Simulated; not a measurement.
# F6VHf, PBE: a self-consistent calculation at fixed positions

Program: an electronic-structure code (development build), plane waves with its own PAW datasets. The cell matches entry 1532184 of the Crystallography Open Database, at 1.007 times its volume per atom.

## Input

Lengths are in Å, energies in eV and positions fractional. Keys for the starting density, mixing and convergence are left out.

```yaml
crystal:
  lattice:
    - [0.0, 4.029766, 4.029766]
    - [4.029766, 0.0, 4.029766]
    - [4.029766, 4.029766, 0.0]
  atoms:
    - { symbol: F, position: [0.24491, 0.24491, 0.75509] }
    - { symbol: F, position: [0.75509, 0.75509, 0.24491] }
    - { symbol: F, position: [0.75509, 0.24491, 0.24491] }
    - { symbol: F, position: [0.24491, 0.75509, 0.75509] }
    - { symbol: F, position: [0.24491, 0.75509, 0.24491] }
    - { symbol: F, position: [0.75509, 0.24491, 0.75509] }
    - { symbol: V, position: [0.5, 0.5, 0.5] }
    - { symbol: Hf, position: [0.0, 0.0, 0.0] }
kpoints:
  mp_grid: { grid: [4, 4, 4], shift: [0.0, 0.0, 0.0] }
magnetization:
  spin_polarized: false
scf:
  occupations: { method: fermi_dirac, width: 0.033 }
  lower_state_search: "off"
hamiltonian:
  pseudopotentials: { kind: paw }
  xc: pbe
basis:
  ecutwfc: 420
```

## Result

- Free energy: -23491.7798 eV per cell, -2936.4725 eV per atom (its zero depends on the PAW datasets)
- Energy extrapolated to zero smearing: -23491.7484 eV per cell
- Valence electrons: 81
- k-points at the start of the run: 8
- Spin: not polarised

Electrons near each atom are the smooth valence density's integral over a sphere (radii in Å: F 0.96, V 1.40, Hf 1.40). The spheres may overlap, only waves up to 11 Å⁻¹ are summed, and the values aren't ionic charges.

| Atom | Electrons |
|---|---|
| F 1 | 6.77 |
| F 2 | 6.77 |
| F 3 | 6.77 |
| F 4 | 6.77 |
| F 5 | 6.77 |
| F 6 | 6.77 |
| V 7 | 12.28 |
| Hf 8 | 24.76 |

Long-wave Fourier components of the smooth valence density, as its integral over the cell times exp(-iG·r), in electrons:

| h k l | d, Å | Re | Im |
|---|---|---|---|
| 0 0 1 | 4.653 | 12.1 | 0.00 |
| 0 1 0 | 4.653 | 12.1 | 0.00 |
| 1 0 0 | 4.653 | 12.1 | 0.00 |
| 1 1 1 | 4.653 | 12.1 | 0.00 |
| 0 1 1 | 4.030 | 42.2 | 0.00 |
| 1 0 1 | 4.030 | 42.2 | 0.00 |
| 1 1 0 | 4.030 | 42.2 | 0.00 |
| 1 2 1 | 2.849 | 14.2 | 0.00 |
| 2 1 1 | 2.849 | 14.2 | 0.00 |
| 0 1 -1 | 2.849 | 14.2 | 0.00 |
| 1 0 -1 | 2.849 | 14.2 | 0.00 |
| 1 1 2 | 2.849 | 14.2 | 0.00 |
| 1 -1 0 | 2.849 | 14.2 | 0.00 |
| 0 1 2 | 2.430 | 7.47 | 0.00 |

This state isn't known to be the ground state.
